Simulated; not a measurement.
# RbBi2, r2SCAN: a self-consistent calculation at fixed positions

Program: an electronic-structure code (development build), plane waves with its own PAW datasets. The system is an isolated atom, molecule or cluster in a periodic box.

## Input

Lengths are in Å, energies in eV and positions fractional. Keys for the starting density, mixing and convergence are left out.

```yaml
crystal:
  lattice:
    - [15.943443, 0.0, 0.0]
    - [0.0, 11.57479, 0.0]
    - [0.0, 0.0, 12.445706]
  atoms:
    - { symbol: Rb, position: [0.507962844, 0.518784671, 0.435890269] }
    - { symbol: Bi, position: [0.3402629, 0.531312265, 0.562632049] }
    - { symbol: Bi, position: [0.6597371, 0.468687735, 0.564109731] }
kpoints:
  mp_grid: { grid: [1, 1, 1], shift: [0.0, 0.0, 0.0] }
magnetization:
  spin_polarized: true
scf:
  occupations: { method: fermi_dirac, width: 0.0517 }
hamiltonian:
  pseudopotentials: { kind: paw }
  xc: r2scan
basis:
  ecutwfc: 500
```

## Result

- Free energy: -28095.4792 eV per cell, -9365.1597 eV per atom (its zero depends on the PAW datasets)
- Energy extrapolated to zero smearing: -28095.4779 eV per cell
- Valence electrons: 39
- k-points at the start of the run: 1
- Spin: collinear
- Total spin moment of the cell: about 5.0 μB

Electrons near each atom are the smooth valence density's integral over a sphere (radii in Å: Rb 1.40, Bi 1.40). The spheres may overlap, only waves up to 11 Å⁻¹ are summed, and the values aren't ionic charges. The spin moments are the program's own, from other spheres that don't overlap.

| Atom | Electrons | Spin moment, μB |
|---|---|---|
| Rb 1 | 7.54 | 0.09 |
| Bi 2 | 12.77 | 1.02 |
| Bi 3 | 12.79 | 0.88 |

Long-wave Fourier components of the smooth valence density, as its integral over the cell times exp(-iG·r), in electrons:

| h k l | d, Å | Re | Im |
|---|---|---|---|
| 1 0 0 | 15.943 | -24.2 | 0.42 |
| 0 0 1 | 12.446 | -34.2 | 8.11 |
| 0 1 0 | 11.575 | -36.4 | 0.94 |
| 1 0 1 | 9.810 | 21.3 | -3.15 |
| 1 0 -1 | 9.810 | 21.2 | 2.50 |
| 1 1 0 | 9.367 | 27.2 | -1.32 |
| 1 -1 0 | 9.367 | 18.0 | 0.52 |
| 0 1 1 | 8.476 | 32.4 | -8.35 |
| 0 1 -1 | 8.476 | 31.6 | 6.64 |
| 2 0 0 | 7.972 | -4.04 | -0.76 |
| 1 1 1 | 7.484 | -24.4 | 5.44 |
| 1 1 -1 | 7.484 | -23.6 | -3.18 |
| 1 -1 1 | 7.484 | -15.6 | 0.34 |
| 1 -1 -1 | 7.484 | -16.2 | -1.36 |

This state isn't known to be the ground state.
